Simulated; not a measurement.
# Ag2Lu2Sb4, r2SCAN: a self-consistent calculation at fixed positions

Program: an electronic-structure code (development build), plane waves with its own PAW datasets. The cell is a known structure type with other elements put in, at an estimated volume. It was generated, and needn't be a real material.

## Input

Lengths are in Å, energies in eV and positions fractional. Keys for the starting density, mixing and convergence are left out.

```yaml
crystal:
  lattice:
    - [4.207416, 0.0, 0.0]
    - [0.0, 4.207416, 0.0]
    - [0.0, 0.0, 10.411882]
  atoms:
    - { symbol: Ag, position: [0.75, 0.25, 0.0] }
    - { symbol: Ag, position: [0.25, 0.75, 0.0] }
    - { symbol: Lu, position: [0.25, 0.25, 0.7651] }
    - { symbol: Lu, position: [0.75, 0.75, 0.2349] }
    - { symbol: Sb, position: [0.25, 0.25, 0.322] }
    - { symbol: Sb, position: [0.75, 0.75, 0.678] }
    - { symbol: Sb, position: [0.75, 0.25, 0.5] }
    - { symbol: Sb, position: [0.25, 0.75, 0.5] }
kpoints:
  mp_grid: { grid: [4, 4, 2], shift: [0.5, 0.5, 0.0] }
magnetization:
  spin_polarized: false
scf:
  occupations: { method: fermi_dirac }
  lower_state_search: "off"
hamiltonian:
  pseudopotentials: { kind: paw }
  xc: r2scan
basis:
  ecutwfc: 500
```

## Result

- Free energy: -70688.3205 eV per cell, -8836.0401 eV per atom (its zero depends on the PAW datasets)
- Energy extrapolated to zero smearing: -70688.2072 eV per cell
- Valence electrons: 148
- k-points at the start of the run: 6
- Spin: not polarised

Electrons near each atom are the smooth valence density's integral over a sphere (radii in Å: Ag 1.40, Lu 1.40, Sb 1.40). The spheres may overlap, only waves up to 11 Å⁻¹ are summed, and the values aren't ionic charges.

| Atom | Electrons |
|---|---|
| Ag 1 | 17.99 |
| Ag 2 | 17.99 |
| Lu 3 | 22.80 |
| Lu 4 | 22.80 |
| Sb 5 | 13.42 |
| Sb 6 | 13.42 |
| Sb 7 | 13.39 |
| Sb 8 | 13.39 |

Long-wave Fourier components of the smooth valence density, as its integral over the cell times exp(-iG·r), in electrons:

| h k l | d, Å | Re | Im |
|---|---|---|---|
| 0 0 1 | 10.412 | 0.34 | 0.00 |
| 0 0 2 | 5.206 | -0.14 | 0.00 |
| 0 1 1 | 3.901 | 19.5 | 0.00 |
| 0 1 -1 | 3.901 | -19.5 | 0.00 |
| 1 0 1 | 3.901 | 19.5 | 0.00 |
| 1 0 -1 | 3.901 | -19.5 | 0.00 |
| 0 0 3 | 3.471 | 17.0 | 0.00 |
| 0 1 2 | 3.272 | 21.6 | 0.00 |
| 0 1 -2 | 3.272 | -21.6 | 0.00 |
| 1 0 2 | 3.272 | 21.6 | 0.00 |
| 1 0 -2 | 3.272 | -21.6 | 0.00 |
| 1 1 0 | 2.975 | -9.00 | 0.00 |
| 1 -1 0 | 2.975 | 9.00 | 0.00 |
| 1 1 1 | 2.861 | 11.7 | 0.00 |

This state isn't known to be the ground state.
